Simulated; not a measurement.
# CrI3, PBE: a self-consistent calculation at fixed positions

Program: an electronic-structure code (development build), plane waves with its own PAW datasets. The system is an isolated atom, molecule or cluster in a periodic box.

## Input

Lengths are in Å, energies in eV and positions fractional. Keys for the starting density, mixing and convergence are left out.

```yaml
crystal:
  lattice:
    - [15.192087, 0.0, 0.0]
    - [0.0, 14.579758, 0.0]
    - [0.0, 0.0, 15.77212]
  atoms:
    - { symbol: Cr, position: [0.54606801, 0.426613998, 0.457376924] }
    - { symbol: I, position: [0.517058554, 0.444856156, 0.623053347] }
    - { symbol: I, position: [0.608661545, 0.592225907, 0.413913302] }
    - { symbol: I, position: [0.391338455, 0.407774093, 0.376946653] }
kpoints:
  mp_grid: { grid: [1, 1, 1], shift: [0.0, 0.0, 0.0] }
magnetization:
  spin_polarized: false
scf:
  occupations: { method: fermi_dirac }
  lower_state_search: "off"
hamiltonian:
  pseudopotentials: { kind: paw }
  xc: pbe
total_charge: 1
basis:
  ecutwfc: 420
```

## Result

- Free energy: -25908.1201 eV per cell, -6477.0300 eV per atom (its zero depends on the PAW datasets)
- Energy extrapolated to zero smearing: -25907.9309 eV per cell
- Valence electrons: 64
- k-points at the start of the run: 1
- Spin: not polarised

Electrons near each atom are the smooth valence density's integral over a sphere (radii in Å: Cr 1.40, I 1.40). The spheres may overlap, only waves up to 11 Å⁻¹ are summed, and the values aren't ionic charges.

| Atom | Electrons |
|---|---|
| Cr 1 | 12.76 |
| I 2 | 14.93 |
| I 3 | 14.93 |
| I 4 | 14.93 |

Long-wave Fourier components of the smooth valence density, as its integral over the cell times exp(-iG·r), in electrons:

| h k l | d, Å | Re | Im |
|---|---|---|---|
| 0 0 1 | 15.772 | -50.6 | -12.0 |
| 1 0 0 | 15.192 | -54.7 | 5.52 |
| 0 1 0 | 14.580 | -54.8 | -11.4 |
| 1 0 1 | 10.942 | 41.2 | 1.13 |
| 1 0 -1 | 10.942 | 45.3 | -13.6 |
| 0 1 1 | 10.706 | 44.0 | 17.1 |
| 0 1 -1 | 10.706 | 42.7 | -0.63 |
| 1 1 0 | 10.519 | 38.3 | 5.99 |
| 1 -1 0 | 10.519 | 55.9 | -15.9 |
| 1 1 1 | 8.751 | -30.0 | -1.28 |
| 1 1 -1 | 8.751 | -31.5 | -4.05 |
| 1 -1 1 | 8.751 | -41.1 | 2.00 |
| 1 -1 -1 | 8.751 | -46.6 | 25.2 |
| 0 0 2 | 7.886 | 19.1 | 20.0 |

This state isn't known to be the ground state.
